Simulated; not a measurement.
# Cu2GeZnS4, PBE: a self-consistent calculation at fixed positions

Program: an electronic-structure code (development build), plane waves with its own PAW datasets. The cell is a known structure type with other elements put in, then strained and with its atoms displaced. It was generated, and needn't be a real material.

## Input

Lengths are in Å, energies in eV and positions fractional. Keys for the starting density, mixing and convergence are left out.

```yaml
crystal:
  lattice:
    - [0.050309, 5.387928, -0.028967]
    - [5.310261, 0.050309, 0.006065]
    - [2.674315, 2.747633, -5.458786]
  atoms:
    - { symbol: Cu, position: [0.254001, 0.784682, 0.511912] }
    - { symbol: Cu, position: [0.767756, 0.200305, 0.541875] }
    - { symbol: Ge, position: [0.500605, 0.476064, 0.006729] }
    - { symbol: Zn, position: [0.953298, 0.977262, 0.007513] }
    - { symbol: S, position: [0.350273, 0.359603, 0.774339] }
    - { symbol: S, position: [0.628908, 0.11672, 0.221175] }
    - { symbol: S, position: [0.845674, 0.901907, 0.750171] }
    - { symbol: S, position: [0.087397, 0.625565, 0.25647] }
kpoints:
  mp_grid: { grid: [4, 4, 4], shift: [0.0, 0.5, 0.0] }
magnetization:
  spin_polarized: false
scf:
  occupations: { method: fermi_dirac }
  lower_state_search: "off"
hamiltonian:
  pseudopotentials: { kind: paw }
  xc: pbe
basis:
  ecutwfc: 420
```

## Result

- Free energy: -24473.9667 eV per cell, -3059.2458 eV per atom (its zero depends on the PAW datasets)
- Energy extrapolated to zero smearing: -24473.9594 eV per cell
- Valence electrons: 88
- k-points at the start of the run: 32
- Spin: not polarised

Electrons near each atom are the smooth valence density's integral over a sphere (radii in Å: Cu 1.40, Ge 1.40, Zn 1.40, S 1.32). The spheres may overlap, only waves up to 11 Å⁻¹ are summed, and the values aren't ionic charges.

| Atom | Electrons |
|---|---|
| Cu 1 | 18.51 |
| Cu 2 | 19.12 |
| Ge 3 | 13.04 |
| Zn 4 | 11.80 |
| S 5 | 5.38 |
| S 6 | 5.62 |
| S 7 | 6.09 |
| S 8 | 5.34 |

Long-wave Fourier components of the smooth valence density, as its integral over the cell times exp(-iG·r), in electrons:

| h k l | d, Å | Re | Im |
|---|---|---|---|
| 0 0 1 | 5.447 | -10.0 | 4.83 |
| 1 0 1 | 4.849 | -6.71 | 3.38 |
| 1 0 0 | 4.809 | 0.15 | 3.77 |
| 0 1 0 | 4.777 | 8.32 | -0.51 |
| 0 1 1 | 4.768 | -5.87 | -0.08 |
| 1 1 1 | 3.818 | -11.9 | 11.7 |
| 1 -1 0 | 3.746 | -10.5 | 4.13 |
| 1 1 2 | 3.135 | 46.9 | -18.0 |
| 1 1 0 | 3.118 | 44.8 | 15.5 |
| 1 -1 1 | 3.100 | 42.5 | 2.21 |
| 1 -1 -1 | 3.074 | 48.2 | -8.39 |
| 1 0 2 | 3.026 | 5.87 | -0.39 |
| 0 1 -1 | 3.001 | -11.5 | -3.63 |
| 1 0 -1 | 2.996 | -1.18 | 3.22 |

This state isn't known to be the ground state.
